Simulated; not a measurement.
# In2Ge4Pr4, a composed functional: a self-consistent calculation at fixed positions

Program: an electronic-structure code (development build), plane waves with its own PAW datasets. The cell is disordered. It was generated, and needn't be a real material.

## Input

Lengths are in Å, energies in eV and positions fractional. Keys for the starting density, mixing and convergence are left out.

```yaml
crystal:
  lattice:
    - [6.324395, 0.184175, -0.22941]
    - [0.391252, 5.503079, 0.538673]
    - [0.418839, -0.259677, 7.909677]
  atoms:
    - { symbol: In, position: [0.461503, 0.039549, 0.143535] }
    - { symbol: In, position: [0.110163, 0.471411, 0.760781] }
    - { symbol: Ge, position: [0.11888, 0.815581, 0.236749] }
    - { symbol: Ge, position: [0.350132, 0.434128, 0.335754] }
    - { symbol: Ge, position: [0.659505, 0.696773, 0.352529] }
    - { symbol: Ge, position: [0.070989, 0.317891, 0.111097] }
    - { symbol: Pr, position: [0.343446, 0.963424, 0.585156] }
    - { symbol: Pr, position: [0.829212, 0.171245, 0.431666] }
    - { symbol: Pr, position: [0.900337, 0.984499, 0.866657] }
    - { symbol: Pr, position: [0.531306, 0.549271, 0.954883] }
kpoints:
  mp_grid: { grid: [3, 3, 3], shift: [0.0, 0.0, 0.5] }
magnetization:
  spin_polarized: false
scf:
  occupations: { method: fermi_dirac }
  lower_state_search: "off"
hamiltonian:
  pseudopotentials: { kind: paw }
  xc:
    exchange: { pbe: { weight: 1.0, kappa: 0.823, mu: 0.1478 } }
    correlation: lda
basis:
  ecutwfc: 420
```

## Result

- Free energy: -56067.7937 eV per cell, -5606.7794 eV per atom (its zero depends on the PAW datasets)
- Energy extrapolated to zero smearing: -56066.8434 eV per cell
- Valence electrons: 134
- k-points at the start of the run: 14
- Spin: not polarised

Electrons near each atom are the smooth valence density's integral over a sphere (radii in Å: In 1.40, Ge 1.40, Pr 1.40). The spheres may overlap, only waves up to 11 Å⁻¹ are summed, and the values aren't ionic charges.

| Atom | Electrons |
|---|---|
| In 1 | 11.70 |
| In 2 | 11.57 |
| Ge 3 | 12.94 |
| Ge 4 | 13.02 |
| Ge 5 | 12.98 |
| Ge 6 | 12.90 |
| Pr 7 | 10.48 |
| Pr 8 | 10.51 |
| Pr 9 | 10.50 |
| Pr 10 | 10.46 |

Long-wave Fourier components of the smooth valence density, as its integral over the cell times exp(-iG·r), in electrons:

| h k l | d, Å | Re | Im |
|---|---|---|---|
| 0 0 1 | 7.906 | 3.07 | -28.2 |
| 1 0 0 | 6.302 | 1.70 | -14.9 |
| 0 1 0 | 5.505 | -1.07 | -0.29 |
| 1 0 1 | 4.950 | 3.35 | 6.88 |
| 1 0 -1 | 4.906 | 11.6 | -13.2 |
| 0 1 1 | 4.667 | -0.54 | -4.90 |
| 0 1 -1 | 4.382 | -6.08 | -4.78 |
| 1 1 0 | 4.356 | -2.30 | -2.06 |
| 1 -1 0 | 3.964 | 7.27 | 17.5 |
| 0 0 2 | 3.953 | -14.3 | 10.8 |
| 1 1 1 | 3.915 | -4.77 | 0.49 |
| 1 1 -1 | 3.723 | -1.96 | 1.31 |
| 1 -1 -1 | 3.605 | 6.80 | 9.95 |
| 1 -1 1 | 3.485 | -2.57 | -4.12 |

This state isn't known to be the ground state.
